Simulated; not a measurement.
# GaOHCl, r2SCAN: a self-consistent calculation at fixed positions

Program: an electronic-structure code (development build), plane waves with its own PAW datasets. The system is an isolated atom, molecule or cluster in a periodic box.

## Input

Lengths are in Å, energies in eV and positions fractional. Keys for the starting density, mixing and convergence are left out.

```yaml
crystal:
  lattice:
    - [13.6737, 0.0, 0.0]
    - [0.0, 13.6737, 0.0]
    - [0.0, 0.0, 13.6737]
  atoms:
    - { symbol: Ga, position: [0.5, 0.5, 0.5], spin: 0.3333 }
    - { symbol: O, position: [0.5, 0.5, 0.632161279], spin: 0.3333 }
    - { symbol: H, position: [0.5, 0.564357121, 0.662145847] }
    - { symbol: Cl, position: [0.5, 0.5, 0.334743136], spin: 0.3333 }
kpoints:
  mp_grid: { grid: [1, 1, 1], shift: [0.0, 0.0, 0.0] }
magnetization:
  spin_polarized: true
scf:
  occupations: { method: cold, width: 0.011 }
hamiltonian:
  pseudopotentials: { kind: paw }
  xc: r2scan
basis:
  ecutwfc: 500
```

## Result

- Free energy: -5457.5522 eV per cell, -1364.3881 eV per atom (its zero depends on the PAW datasets)
- Energy extrapolated to zero smearing: -5457.5522 eV per cell
- Valence electrons: 27
- k-points at the start of the run: 1
- Spin: collinear
- Total spin moment of the cell: about 1.0 μB

Electrons near each atom are the smooth valence density's integral over a sphere (radii in Å: Ga 1.40, O 0.95, H 0.66, Cl 1.28). The spheres may overlap, only waves up to 11 Å⁻¹ are summed, and the values aren't ionic charges. The spin moments are the program's own, from other spheres that don't overlap.

| Atom | Electrons | Spin moment, μB |
|---|---|---|
| Ga 1 | 12.14 | 0.09 |
| O 2 | 5.82 | 0.09 |
| H 3 | 1.04 | 0.00 |
| Cl 4 | 6.16 | 0.22 |

Long-wave Fourier components of the smooth valence density, as its integral over the cell times exp(-iG·r), in electrons:

| h k l | d, Å | Re | Im |
|---|---|---|---|
| 0 0 1 | 13.674 | -20.5 | -0.76 |
| 0 1 0 | 13.674 | -26.3 | 0.27 |
| 1 0 0 | 13.674 | -26.3 | 0.00 |
| 0 1 1 | 9.669 | 19.8 | 0.52 |
| 0 1 -1 | 9.669 | 20.2 | -0.82 |
| 1 0 1 | 9.669 | 20.0 | 0.64 |
| 1 0 -1 | 9.669 | 20.0 | -0.64 |
| 1 1 0 | 9.669 | 25.7 | -0.26 |
| 1 -1 0 | 9.669 | 25.7 | 0.26 |
| 1 1 1 | 7.894 | -19.3 | -0.41 |
| 1 1 -1 | 7.894 | -19.8 | 0.71 |
| 1 -1 1 | 7.894 | -19.8 | -0.71 |
| 1 -1 -1 | 7.894 | -19.3 | 0.41 |
| 0 0 2 | 6.837 | 7.59 | -1.02 |

This state isn't known to be the ground state.
